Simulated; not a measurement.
# LiAs, PBE: a self-consistent calculation at fixed positions

Program: an electronic-structure code (development build), plane waves with its own PAW datasets. The cell is a known structure type with other elements put in, at an estimated volume. It was generated, and needn't be a real material.

## Input

Lengths are in Å, energies in eV and positions fractional. Keys for the starting density, mixing and convergence are left out.

```yaml
crystal:
  lattice:
    - [0.0, 2.442971, 2.442971]
    - [2.442971, 0.0, 2.442971]
    - [2.442971, 2.442971, 0.0]
  atoms:
    - { symbol: Li, position: [0.0, 0.0, 0.0] }
    - { symbol: As, position: [0.5, 0.5, 0.5] }
kpoints:
  mp_grid: { grid: [6, 6, 6], shift: [0.0, 0.0, 0.0] }
magnetization:
  spin_polarized: false
scf:
  occupations: { method: fermi_dirac, width: 0.0344 }
  lower_state_search: "off"
hamiltonian:
  pseudopotentials: { kind: paw }
  xc: pbe
basis:
  ecutwfc: 420
```

## Result

- Free energy: -5060.6111 eV per cell, -2530.3056 eV per atom (its zero depends on the PAW datasets)
- Energy extrapolated to zero smearing: -5060.6095 eV per cell
- Valence electrons: 18
- k-points at the start of the run: 16
- Spin: not polarised

Electrons near each atom are the smooth valence density's integral over a sphere (radii in Å: Li 1.40, As 1.40). The spheres may overlap, only waves up to 11 Å⁻¹ are summed, and the values aren't ionic charges.

| Atom | Electrons |
|---|---|
| Li 1 | 3.41 |
| As 2 | 13.91 |

Long-wave Fourier components of the smooth valence density, as its integral over the cell times exp(-iG·r), in electrons:

| h k l | d, Å | Re | Im |
|---|---|---|---|
| 0 0 1 | 2.821 | -7.79 | 0.00 |
| 0 1 0 | 2.821 | -7.79 | 0.00 |
| 1 0 0 | 2.821 | -7.79 | 0.00 |
| 1 1 1 | 2.821 | -7.79 | 0.00 |
| 0 1 1 | 2.443 | 10.2 | 0.00 |
| 1 0 1 | 2.443 | 10.2 | 0.00 |
| 1 1 0 | 2.443 | 10.2 | 0.00 |
| 0 1 -1 | 1.727 | 7.45 | 0.00 |
| 1 0 -1 | 1.727 | 7.45 | 0.00 |
| 1 1 2 | 1.727 | 7.45 | 0.00 |
| 1 -1 0 | 1.727 | 7.45 | 0.00 |
| 1 2 1 | 1.727 | 7.45 | 0.00 |
| 2 1 1 | 1.727 | 7.45 | 0.00 |
| 0 1 2 | 1.473 | -3.76 | 0.00 |

This state isn't known to be the ground state.
